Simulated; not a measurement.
# Zn2Al4O8, r2SCAN: a self-consistent calculation at fixed positions

Program: an electronic-structure code (development build), plane waves with its own PAW datasets. The cell matches entry 9006213 of the Crystallography Open Database, at 1.007 times its volume per atom.

## Input

Lengths are in Å, energies in eV and positions fractional. Keys for the starting density, mixing and convergence are left out.

```yaml
crystal:
  lattice:
    - [0.0, 4.05351, 4.05351]
    - [4.05351, 0.0, 4.05351]
    - [4.05351, 4.05351, 0.0]
  atoms:
    - { symbol: Zn, position: [0.125, 0.125, 0.125] }
    - { symbol: Zn, position: [0.875, 0.875, 0.875] }
    - { symbol: Al, position: [0.5, 0.5, 0.5] }
    - { symbol: Al, position: [0.0, 0.5, 0.5] }
    - { symbol: Al, position: [0.5, 0.5, 0.0] }
    - { symbol: Al, position: [0.5, 0.0, 0.5] }
    - { symbol: O, position: [0.264, 0.264, 0.264] }
    - { symbol: O, position: [0.292, 0.736, 0.736] }
    - { symbol: O, position: [0.264, 0.264, 0.708] }
    - { symbol: O, position: [0.736, 0.292, 0.736] }
    - { symbol: O, position: [0.708, 0.264, 0.264] }
    - { symbol: O, position: [0.736, 0.736, 0.736] }
    - { symbol: O, position: [0.264, 0.708, 0.264] }
    - { symbol: O, position: [0.736, 0.736, 0.292] }
kpoints:
  mp_grid: { grid: [4, 4, 4], shift: [0.0, 0.0, 0.0] }
magnetization:
  spin_polarized: false
scf:
  occupations: { method: fermi_dirac }
  lower_state_search: "off"
hamiltonian:
  pseudopotentials: { kind: paw }
  xc: r2scan
basis:
  ecutwfc: 500
```

## Result

- Free energy: -13381.3927 eV per cell, -955.8138 eV per atom (its zero depends on the PAW datasets)
- Energy extrapolated to zero smearing: -13381.3927 eV per cell
- Valence electrons: 84
- k-points at the start of the run: 8
- Spin: not polarised

Electrons near each atom are the smooth valence density's integral over a sphere (radii in Å: Zn 1.40, Al 1.40, O 0.95). The spheres may overlap, only waves up to 11 Å⁻¹ are summed, and the values aren't ionic charges.

| Atom | Electrons |
|---|---|
| Zn 1 | 11.90 |
| Zn 2 | 11.90 |
| Al 3 | 3.74 |
| Al 4 | 3.74 |
| Al 5 | 3.74 |
| Al 6 | 3.74 |
| O 7 | 5.90 |
| O 8 | 5.90 |
| O 9 | 5.90 |
| O 10 | 5.90 |
| O 11 | 5.90 |
| O 12 | 5.90 |
| O 13 | 5.90 |
| O 14 | 5.90 |

Long-wave Fourier components of the smooth valence density, as its integral over the cell times exp(-iG·r), in electrons:

| h k l | d, Å | Re | Im |
|---|---|---|---|
| 0 0 1 | 4.681 | 5.70 | 0.00 |
| 0 1 0 | 4.681 | 5.70 | 0.00 |
| 1 0 0 | 4.681 | 5.70 | 0.00 |
| 1 1 1 | 4.681 | -5.70 | 0.00 |
| 0 1 -1 | 2.866 | 17.5 | 0.00 |
| 1 0 -1 | 2.866 | 17.5 | 0.00 |
| 1 1 2 | 2.866 | -17.5 | 0.00 |
| 1 2 1 | 2.866 | -17.5 | 0.00 |
| 1 -1 0 | 2.866 | 17.5 | 0.00 |
| 2 1 1 | 2.866 | -17.5 | 0.00 |
| 0 1 2 | 2.444 | -9.38 | 0.00 |
| 0 2 1 | 2.444 | -9.38 | 0.00 |
| 1 0 2 | 2.444 | -9.38 | 0.00 |
| 1 1 -1 | 2.444 | 9.38 | 0.00 |

This state isn't known to be the ground state.
